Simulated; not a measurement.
# As4Os2, a composed functional: a self-consistent calculation at fixed positions

Program: an electronic-structure code (development build), plane waves with its own PAW datasets. The cell is a crystal's, with a point defect. It was generated, and needn't be a real material.

## Input

Lengths are in Å, energies in eV and positions fractional. Keys for the starting density, mixing and convergence are left out.

```yaml
crystal:
  lattice:
    - [5.314177, -0.159398, 0.014182]
    - [-0.182064, 6.295802, 0.031217]
    - [0.007855, 0.015137, 3.019183]
  atoms:
    - { symbol: As, position: [0.054091, 0.989527, 0.029475] }
    - { symbol: Os, position: [0.510489, 0.52699, 0.548898] }
    - { symbol: Os, position: [0.207765, 0.358342, 0.960418] }
    - { symbol: As, position: [0.845534, 0.638379, 0.065497] }
    - { symbol: As, position: [0.707008, 0.128304, 0.582255] }
    - { symbol: As, position: [0.29434, 0.901003, 0.553337] }
kpoints:
  mp_grid: { grid: [4, 3, 6], shift: [0.5, 0.5, 0.0] }
magnetization:
  spin_polarized: false
scf:
  occupations: { method: methfessel_paxton, width: 0.055 }
  lower_state_search: "off"
hamiltonian:
  pseudopotentials: { kind: paw }
  xc: { exchange: r2scan, correlation: pbe }
basis:
  ecutwfc: 500
```

## Result

- Free energy: -42239.6092 eV per cell, -7039.9349 eV per atom (its zero depends on the PAW datasets)
- Energy extrapolated to zero smearing: -42239.6092 eV per cell
- Valence electrons: 92
- k-points at the start of the run: 36
- Spin: not polarised

Electrons near each atom are the smooth valence density's integral over a sphere (radii in Å: As 1.40, Os 1.40). The spheres may overlap, only waves up to 11 Å⁻¹ are summed, and the values aren't ionic charges.

| Atom | Electrons |
|---|---|
| As 1 | 15.34 |
| Os 2 | 15.28 |
| Os 3 | 15.11 |
| As 4 | 14.44 |
| As 5 | 14.07 |
| As 6 | 14.97 |

Long-wave Fourier components of the smooth valence density, as the integral over the cell of the density times exp(-iG·r), in electrons:

| h k l | d, Å | Re | Im |
|---|---|---|---|
| 0 1 0 | 6.287 | 2.48 | 0.82 |
| 1 0 0 | 5.307 | 2.76 | -5.48 |
| 1 -1 0 | 4.179 | 12.8 | -7.17 |
| 1 1 0 | 3.943 | 10.1 | -3.34 |
| 0 2 0 | 3.144 | 18.5 | -3.21 |
| 0 0 1 | 3.019 | 0.97 | 7.45 |
| 1 -2 0 | 2.777 | -34.9 | -6.44 |
| 0 1 1 | 2.732 | -0.81 | 3.08 |
| 0 1 -1 | 2.711 | -12.0 | -2.23 |
| 2 0 0 | 2.654 | -11.0 | -2.18 |
| 1 2 0 | 2.638 | 31.9 | -4.79 |
| 1 0 1 | 2.631 | 29.9 | -10.8 |
| 1 0 -1 | 2.618 | 24.4 | 4.29 |
| 2 -1 0 | 2.498 | 9.01 | -12.2 |

This state isn't known to be the ground state.
